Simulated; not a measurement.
# Ni3CF3, r2SCAN: a self-consistent calculation at fixed positions

Program: an electronic-structure code (development build), plane waves with its own PAW datasets. The cell is a known structure type with other elements put in, at an estimated volume. It was generated, and needn't be a real material.

## Input

Lengths are in Å, energies in eV and positions fractional. Keys for the starting density, mixing and convergence are left out.

```yaml
crystal:
  lattice:
    - [3.88359371, 0.0, 0.0]
    - [0.0, 3.88359371, 0.0]
    - [0.0, 0.0, 3.88359371]
  atoms:
    - { symbol: Ni, position: [0.0, 0.5, 0.5] }
    - { symbol: Ni, position: [0.5, 0.0, 0.5] }
    - { symbol: Ni, position: [0.5, 0.5, 0.0] }
    - { symbol: C, position: [0.5, 0.5, 0.5] }
    - { symbol: F, position: [0.5, 0.0, 0.0] }
    - { symbol: F, position: [0.0, 0.5, 0.0] }
    - { symbol: F, position: [0.0, 0.0, 0.5] }
kpoints:
  mp_grid: { grid: [5, 5, 5], shift: [0.5, 0.5, 0.5] }
magnetization:
  spin_polarized: false
scf:
  occupations: { method: fermi_dirac }
  lower_state_search: "off"
hamiltonian:
  pseudopotentials: { kind: paw }
  xc: r2scan
basis:
  ecutwfc: 500
```

## Result

- Free energy: -20211.3883 eV per cell, -2887.3412 eV per atom (its zero depends on the PAW datasets)
- Energy extrapolated to zero smearing: -20211.3157 eV per cell
- Valence electrons: 79
- k-points at the start of the run: 10
- Spin: not polarised

Electrons near each atom are the smooth valence density's integral over a sphere (radii in Å: Ni 1.38, C 1.06, F 0.96). The spheres may overlap, only waves up to 11 Å⁻¹ are summed, and the values aren't ionic charges.

| Atom | Electrons |
|---|---|
| Ni 1 | 18.66 |
| Ni 2 | 18.66 |
| Ni 3 | 18.66 |
| C 4 | 4.14 |
| F 5 | 6.85 |
| F 6 | 6.85 |
| F 7 | 6.85 |

Long-wave Fourier components of the smooth valence density, as its integral over the cell times exp(-iG·r), in electrons:

| h k l | d, Å | Re | Im |
|---|---|---|---|
| 0 0 1 | 3.884 | -12.0 | 0.00 |
| 0 1 0 | 3.884 | -12.0 | 0.00 |
| 1 0 0 | 3.884 | -12.0 | 0.00 |
| 0 1 1 | 2.746 | -15.9 | 0.00 |
| 0 1 -1 | 2.746 | -15.9 | 0.00 |
| 1 0 1 | 2.746 | -15.9 | 0.00 |
| 1 0 -1 | 2.746 | -15.9 | 0.00 |
| 1 1 0 | 2.746 | -15.9 | 0.00 |
| 1 -1 0 | 2.746 | -15.9 | 0.00 |
| 1 1 1 | 2.242 | 19.6 | 0.00 |
| 1 1 -1 | 2.242 | 19.6 | 0.00 |
| 1 -1 1 | 2.242 | 19.6 | 0.00 |
| 1 -1 -1 | 2.242 | 19.6 | 0.00 |
| 0 0 2 | 1.942 | 43.6 | 0.00 |

This state isn't known to be the ground state.
